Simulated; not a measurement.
# Co2Sb2S2, PBE: a self-consistent calculation at fixed positions

Program: an electronic-structure code (development build), plane waves with its own PAW datasets. The cell matches entry 9004093 of the Crystallography Open Database, at 0.982 times its volume per atom.

## Input

Lengths are in Å, energies in eV and positions fractional. Keys for the starting density, mixing and convergence are left out.

```yaml
crystal:
  lattice:
    - [4.843437, 0.0, 0.0]
    - [0.0, 5.816498, 0.0]
    - [0.0, 0.0, 3.586112]
  atoms:
    - { symbol: Co, position: [0.2806, 0.0, 0.0] }
    - { symbol: Co, position: [0.7194, 0.5, 0.5] }
    - { symbol: Sb, position: [0.0412, 0.374, 0.0] }
    - { symbol: Sb, position: [0.9588, 0.874, 0.5] }
    - { symbol: S, position: [0.454, 0.6337, 0.0] }
    - { symbol: S, position: [0.546, 0.1337, 0.5] }
kpoints:
  mp_grid: { grid: [4, 3, 5], shift: [0.0, 0.5, 0.5] }
magnetization:
  spin_polarized: false
scf:
  occupations: { method: fermi_dirac }
  lower_state_search: "off"
hamiltonian:
  pseudopotentials: { kind: paw }
  xc: pbe
basis:
  ecutwfc: 420
```

## Result

- Free energy: -25027.4974 eV per cell, -4171.2496 eV per atom (its zero depends on the PAW datasets)
- Energy extrapolated to zero smearing: -25027.4804 eV per cell
- Valence electrons: 76
- k-points at the start of the run: 18
- Spin: not polarised

Electrons near each atom are the smooth valence density's integral over a sphere (radii in Å: Co 1.39, Sb 1.40, S 1.32). The spheres may overlap, only waves up to 11 Å⁻¹ are summed, and the values aren't ionic charges.

| Atom | Electrons |
|---|---|
| Co 1 | 17.16 |
| Co 2 | 17.16 |
| Sb 3 | 13.27 |
| Sb 4 | 13.27 |
| S 5 | 5.47 |
| S 6 | 5.47 |

Long-wave Fourier components of the smooth valence density, as its integral over the cell times exp(-iG·r), in electrons:

| h k l | d, Å | Re | Im |
|---|---|---|---|
| 1 0 0 | 4.843 | 8.89 | 0.00 |
| 1 1 0 | 3.722 | -2.30 | -22.3 |
| 1 -1 0 | 3.722 | 2.30 | -22.3 |
| 0 1 1 | 3.053 | 9.35 | -8.83 |
| 0 1 -1 | 3.053 | 9.35 | -8.83 |
| 0 2 0 | 2.908 | 24.2 | 12.3 |
| 1 0 1 | 2.882 | 0.00 | -30.1 |
| 1 0 -1 | 2.882 | 0.00 | -30.1 |
| 1 1 1 | 2.583 | -12.4 | -13.3 |
| 1 1 -1 | 2.583 | -12.4 | -13.3 |
| 1 -1 1 | 2.583 | -12.4 | 13.3 |
| 1 -1 -1 | 2.583 | -12.4 | 13.3 |
| 1 2 0 | 2.493 | -4.05 | 17.8 |
| 1 -2 0 | 2.493 | -4.05 | -17.8 |

This state isn't known to be the ground state.
